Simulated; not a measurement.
# Ti2O2, r2SCAN: a self-consistent calculation at fixed positions

Program: an electronic-structure code (development build), plane waves with its own PAW datasets. The cell is a known structure type with other elements put in, at an estimated volume. It was generated, and needn't be a real material.

## Input

Lengths are in Å, energies in eV and positions fractional. Keys for the starting density, mixing and convergence are left out.

```yaml
crystal:
  lattice:
    - [2.27037671, 2.27037671, 0.0]
    - [-2.27037671, 2.27037671, 0.0]
    - [0.0, 0.0, 4.54075343]
  symmetry: { detect: false, time_reversal: true }
  atoms:
    - { symbol: Ti, position: [0.0, 0.0, 0.0], spin: 2.0 }
    - { symbol: Ti, position: [0.5, 0.5, 0.5], spin: 2.0 }
    - { symbol: O, position: [0.0, 0.0, 0.5] }
    - { symbol: O, position: [0.5, 0.5, 0.0] }
kpoints:
  mp_grid: { grid: [6, 6, 4], shift: [0.0, 0.0, 0.5] }
magnetization:
  spin_polarized: true
scf:
  occupations: { method: fermi_dirac }
hamiltonian:
  pseudopotentials: { kind: paw }
  xc: r2scan
basis:
  ecutwfc: 500
```

## Result

- Free energy: -6150.1573 eV per cell, -1537.5393 eV per atom (its zero depends on the PAW datasets)
- Energy extrapolated to zero smearing: -6150.0932 eV per cell
- Valence electrons: 36
- k-points at the start of the run: 72
- Spin: collinear
- Total spin moment of the cell: about 0.0 μB

Electrons near each atom are the smooth valence density's integral over a sphere (radii in Å: Ti 1.40, O 0.95). The spheres may overlap, only waves up to 11 Å⁻¹ are summed, and the values aren't ionic charges. The spin moments are the program's own, from other spheres that don't overlap.

| Atom | Electrons | Spin moment, μB |
|---|---|---|
| Ti 1 | 10.89 | 1.11 |
| Ti 2 | 10.89 | -1.11 |
| O 3 | 5.71 | 0.00 |
| O 4 | 5.71 | 0.00 |

Long-wave Fourier components of the smooth valence density, as its integral over the cell times exp(-iG·r), in electrons:

| h k l | d, Å | Re | Im |
|---|---|---|---|
| 0 1 1 | 2.622 | 4.97 | 0.00 |
| 0 1 -1 | 2.622 | 4.97 | 0.00 |
| 1 0 1 | 2.622 | 4.97 | 0.00 |
| 1 0 -1 | 2.622 | 4.97 | 0.00 |
| 0 0 2 | 2.270 | 18.3 | 0.00 |
| 1 1 0 | 2.270 | 18.5 | 0.00 |
| 1 -1 0 | 2.270 | 18.5 | 0.00 |
| 1 1 2 | 1.605 | 11.1 | 0.00 |
| 1 1 -2 | 1.605 | 11.1 | 0.00 |
| 1 -1 2 | 1.605 | 11.1 | 0.00 |
| 1 -1 -2 | 1.605 | 11.1 | 0.00 |
| 0 2 0 | 1.605 | 11.1 | 0.00 |
| 2 0 0 | 1.605 | 11.1 | 0.00 |
| 0 1 3 | 1.369 | 1.93 | 0.00 |

This state isn't known to be the ground state.
